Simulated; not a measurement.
# Rb3Cl6Sc, PBE: a self-consistent calculation at fixed positions

Program: an electronic-structure code (development build), plane waves with its own PAW datasets. The cell is strained, with displaced atoms. It was generated, and needn't be a real material.

## Input

Lengths are in Å, energies in eV and positions fractional. Keys for the starting density, mixing and convergence are left out.

```yaml
crystal:
  lattice:
    - [-0.05929, 5.288117, 5.363104]
    - [5.305143, 0.046793, 5.257021]
    - [5.439341, 5.316233, -0.087406]
  atoms:
    - { symbol: Rb, position: [0.30985, 0.25951, 0.205962] }
    - { symbol: Rb, position: [0.69324, 0.78588, 0.783835] }
    - { symbol: Rb, position: [0.487702, 0.466944, 0.540485] }
    - { symbol: Cl, position: [0.246546, 0.769798, 0.77646] }
    - { symbol: Cl, position: [0.799216, 0.238171, 0.735673] }
    - { symbol: Cl, position: [0.783487, 0.234546, 0.212412] }
    - { symbol: Cl, position: [0.268224, 0.759721, 0.173359] }
    - { symbol: Cl, position: [0.794766, 0.754942, 0.22925] }
    - { symbol: Cl, position: [0.2282, 0.216315, 0.772091] }
    - { symbol: Sc, position: [0.004773, 0.993591, 0.988656] }
kpoints:
  mp_grid: { grid: [3, 3, 3], shift: [0.0, 0.0, 0.5] }
magnetization:
  spin_polarized: false
scf:
  occupations: { method: fermi_dirac }
  lower_state_search: "off"
hamiltonian:
  pseudopotentials: { kind: paw }
  xc: pbe
basis:
  ecutwfc: 420
```

## Result

- Free energy: -18434.2747 eV per cell, -1843.4275 eV per atom (its zero depends on the PAW datasets)
- Energy extrapolated to zero smearing: -18434.2747 eV per cell
- Valence electrons: 80
- k-points at the start of the run: 14
- Spin: not polarised

Electrons near each atom are the smooth valence density's integral over a sphere (radii in Å: Rb 1.40, Cl 1.28, Sc 1.40). The spheres may overlap, only waves up to 11 Å⁻¹ are summed, and the values aren't ionic charges.

| Atom | Electrons |
|---|---|
| Rb 1 | 7.43 |
| Rb 2 | 7.44 |
| Rb 3 | 7.57 |
| Cl 4 | 6.30 |
| Cl 5 | 6.29 |
| Cl 6 | 6.25 |
| Cl 7 | 6.29 |
| Cl 8 | 6.26 |
| Cl 9 | 6.31 |
| Sc 10 | 9.83 |

Long-wave Fourier components of the smooth valence density, as its integral over the cell times exp(-iG·r), in electrons:

| h k l | d, Å | Re | Im |
|---|---|---|---|
| 0 0 1 | 6.265 | 12.0 | 3.30 |
| 1 0 0 | 6.221 | 1.99 | -1.33 |
| 1 1 1 | 6.133 | 9.94 | 0.49 |
| 0 1 0 | 6.061 | 6.89 | -1.14 |
| 0 1 1 | 5.399 | 14.4 | 6.15 |
| 1 1 0 | 5.351 | 14.4 | 0.14 |
| 1 0 1 | 5.278 | 14.0 | -3.48 |
| 1 0 -1 | 3.871 | 11.9 | -2.05 |
| 1 1 2 | 3.801 | 15.7 | -3.63 |
| 2 1 1 | 3.765 | 14.2 | -0.18 |
| 0 1 -1 | 3.751 | 14.1 | 1.50 |
| 1 -1 0 | 3.748 | 13.2 | 1.27 |
| 1 2 1 | 3.734 | 14.2 | 0.05 |
| 0 1 2 | 3.291 | -3.55 | 4.32 |

This state isn't known to be the ground state.
